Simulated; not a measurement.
# Cu7Sb4, PBE: a self-consistent calculation at fixed positions

Program: an electronic-structure code (development build), plane waves with its own PAW datasets. The cell is a crystal's, with a point defect. It was generated, and needn't be a real material.

## Input

Lengths are in Å, energies in eV and positions fractional. Keys for the starting density, mixing and convergence are left out.

```yaml
crystal:
  lattice:
    - [4.019697, 0.235812, -6.060155]
    - [-0.012353, 4.028961, -0.162641]
    - [4.138991, -0.260518, 6.138337]
  atoms:
    - { symbol: Cu, position: [0.992907, 0.013649, 0.983059] }
    - { symbol: Cu, position: [0.491054, 0.994864, 0.516262] }
    - { symbol: Cu, position: [0.245204, 0.517753, 0.241452] }
    - { symbol: Cu, position: [0.7438, 0.476224, 0.756565] }
    - { symbol: Sb, position: [0.412084, 0.02817, 0.110895] }
    - { symbol: Sb, position: [0.907877, 0.992787, 0.572597] }
    - { symbol: Sb, position: [0.364856, 0.518659, 0.658449] }
    - { symbol: Sb, position: [0.856231, 0.564045, 0.158058] }
    - { symbol: Cu, position: [0.109033, 0.991042, 0.357442] }
    - { symbol: Cu, position: [0.607987, 0.990054, 0.886366] }
    - { symbol: Cu, position: [0.615336, 0.482472, 0.347104] }
kpoints:
  mp_grid: { grid: [3, 5, 3], shift: [0.5, 0.5, 0.0] }
magnetization:
  spin_polarized: false
scf:
  occupations: { method: fermi_dirac }
  lower_state_search: "off"
hamiltonian:
  pseudopotentials: { kind: paw }
  xc: pbe
basis:
  ecutwfc: 420
```

## Result

- Free energy: -72312.9291 eV per cell, -6573.9026 eV per atom (its zero depends on the PAW datasets)
- Energy extrapolated to zero smearing: -72312.8634 eV per cell
- Valence electrons: 193
- k-points at the start of the run: 23
- Spin: not polarised

Electrons near each atom are the smooth valence density's integral over a sphere (radii in Å: Cu 1.40, Sb 1.40). The spheres may overlap, only waves up to 11 Å⁻¹ are summed, and the values aren't ionic charges.

| Atom | Electrons |
|---|---|
| Cu 1 | 18.41 |
| Cu 2 | 18.62 |
| Cu 3 | 18.64 |
| Cu 4 | 18.53 |
| Sb 5 | 13.15 |
| Sb 6 | 13.03 |
| Sb 7 | 13.16 |
| Sb 8 | 13.18 |
| Cu 9 | 18.69 |
| Cu 10 | 18.65 |
| Cu 11 | 18.58 |

Long-wave Fourier components of the smooth valence density, as its integral over the cell times exp(-iG·r), in electrons:

| h k l | d, Å | Re | Im |
|---|---|---|---|
| 0 0 1 | 6.836 | -7.92 | -15.8 |
| 1 0 0 | 6.717 | -14.3 | 12.3 |
| 1 0 -1 | 6.083 | 47.1 | 21.5 |
| 1 0 1 | 4.079 | -16.4 | -2.13 |
| 0 1 0 | 4.019 | 17.2 | 2.77 |
| 1 0 -2 | 3.659 | 17.3 | 4.84 |
| 2 0 -1 | 3.604 | 10.4 | 3.78 |
| 0 1 -1 | 3.542 | 4.59 | -12.4 |
| 1 1 0 | 3.512 | 14.3 | -6.82 |
| 1 1 -1 | 3.485 | -12.9 | 8.08 |
| 0 0 2 | 3.418 | -7.27 | 9.14 |
| 0 1 1 | 3.392 | 11.9 | 10.4 |
| 1 -1 0 | 3.389 | 10.4 | -12.7 |
| 2 0 0 | 3.358 | 12.8 | -7.69 |

This state isn't known to be the ground state.
